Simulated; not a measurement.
# Zn2Fe4B8, a composed functional: a self-consistent calculation at fixed positions

Program: an electronic-structure code (development build), plane waves with its own PAW datasets. The cell is a known structure type with other elements put in, then strained and with its atoms displaced. It was generated, and needn't be a real material.

## Input

Lengths are in Å, energies in eV and positions fractional. Keys for the starting density, mixing and convergence are left out.

```yaml
crystal:
  lattice:
    - [0.026749, 4.202616, 4.200459]
    - [4.003204, 0.09973, 4.127478]
    - [4.09455, 4.22098, 0.008385]
  atoms:
    - { symbol: Zn, position: [0.109138, 0.141219, 0.12915] }
    - { symbol: Zn, position: [0.864833, 0.889437, 0.872694] }
    - { symbol: Fe, position: [0.486208, 0.506313, 0.512119] }
    - { symbol: Fe, position: [0.998164, 0.51096, 0.503372] }
    - { symbol: Fe, position: [0.499311, 0.5128, 0.998752] }
    - { symbol: Fe, position: [0.495651, 0.015253, 0.503688] }
    - { symbol: B, position: [0.26233, 0.250289, 0.261089] }
    - { symbol: B, position: [0.282133, 0.724251, 0.749039] }
    - { symbol: B, position: [0.254329, 0.255509, 0.722775] }
    - { symbol: B, position: [0.737464, 0.282121, 0.735709] }
    - { symbol: B, position: [0.713776, 0.264806, 0.270449] }
    - { symbol: B, position: [0.738111, 0.737953, 0.736172] }
    - { symbol: B, position: [0.250294, 0.724791, 0.256084] }
    - { symbol: B, position: [0.736269, 0.740724, 0.27999] }
kpoints:
  mp_grid: { grid: [4, 4, 4], shift: [0.5, 0.0, 0.5] }
magnetization:
  spin_polarized: false
scf:
  occupations: { method: gaussian, width: 0.0181 }
  lower_state_search: "off"
hamiltonian:
  pseudopotentials: { kind: paw }
  xc: { exchange: r2scan, correlation: pbe }
basis:
  ecutwfc: 500
```

## Result

- Free energy: -25825.5831 eV per cell, -1844.6845 eV per atom (its zero depends on the PAW datasets)
- Energy extrapolated to zero smearing: -25825.5826 eV per cell
- Valence electrons: 112
- k-points at the start of the run: 32
- Spin: not polarised

Electrons near each atom are the smooth valence density's integral over a sphere (radii in Å: Zn 1.40, Fe 1.40, B 1.15). The spheres may overlap, only waves up to 11 Å⁻¹ are summed, and the values aren't ionic charges.

| Atom | Electrons |
|---|---|
| Zn 1 | 12.24 |
| Zn 2 | 12.16 |
| Fe 3 | 16.82 |
| Fe 4 | 16.82 |
| Fe 5 | 16.79 |
| Fe 6 | 16.84 |
| B 7 | 2.93 |
| B 8 | 3.06 |
| B 9 | 3.11 |
| B 10 | 3.07 |
| B 11 | 3.08 |
| B 12 | 3.13 |
| B 13 | 3.06 |
| B 14 | 2.90 |

Long-wave Fourier components of the smooth valence density, as its integral over the cell times exp(-iG·r), in electrons:

| h k l | d, Å | Re | Im |
|---|---|---|---|
| 1 1 1 | 4.805 | 14.6 | -2.58 |
| 0 0 1 | 4.795 | -15.2 | 1.73 |
| 1 0 0 | 4.763 | -14.7 | -0.30 |
| 0 1 0 | 4.653 | -15.0 | -0.10 |
| 1 0 1 | 4.160 | -0.05 | -0.24 |
| 1 1 0 | 4.159 | 0.24 | 1.24 |
| 0 1 1 | 4.034 | -0.46 | -0.18 |
| 2 1 1 | 2.971 | -16.8 | 0.06 |
| 1 1 2 | 2.939 | -16.7 | 1.24 |
| 1 0 -1 | 2.919 | 16.5 | 3.28 |
| 0 1 -1 | 2.912 | 16.6 | 0.63 |
| 1 2 1 | 2.872 | -16.4 | 2.48 |
| 1 -1 0 | 2.855 | 16.3 | 2.85 |
| 2 1 2 | 2.532 | -31.0 | 0.17 |

This state isn't known to be the ground state.
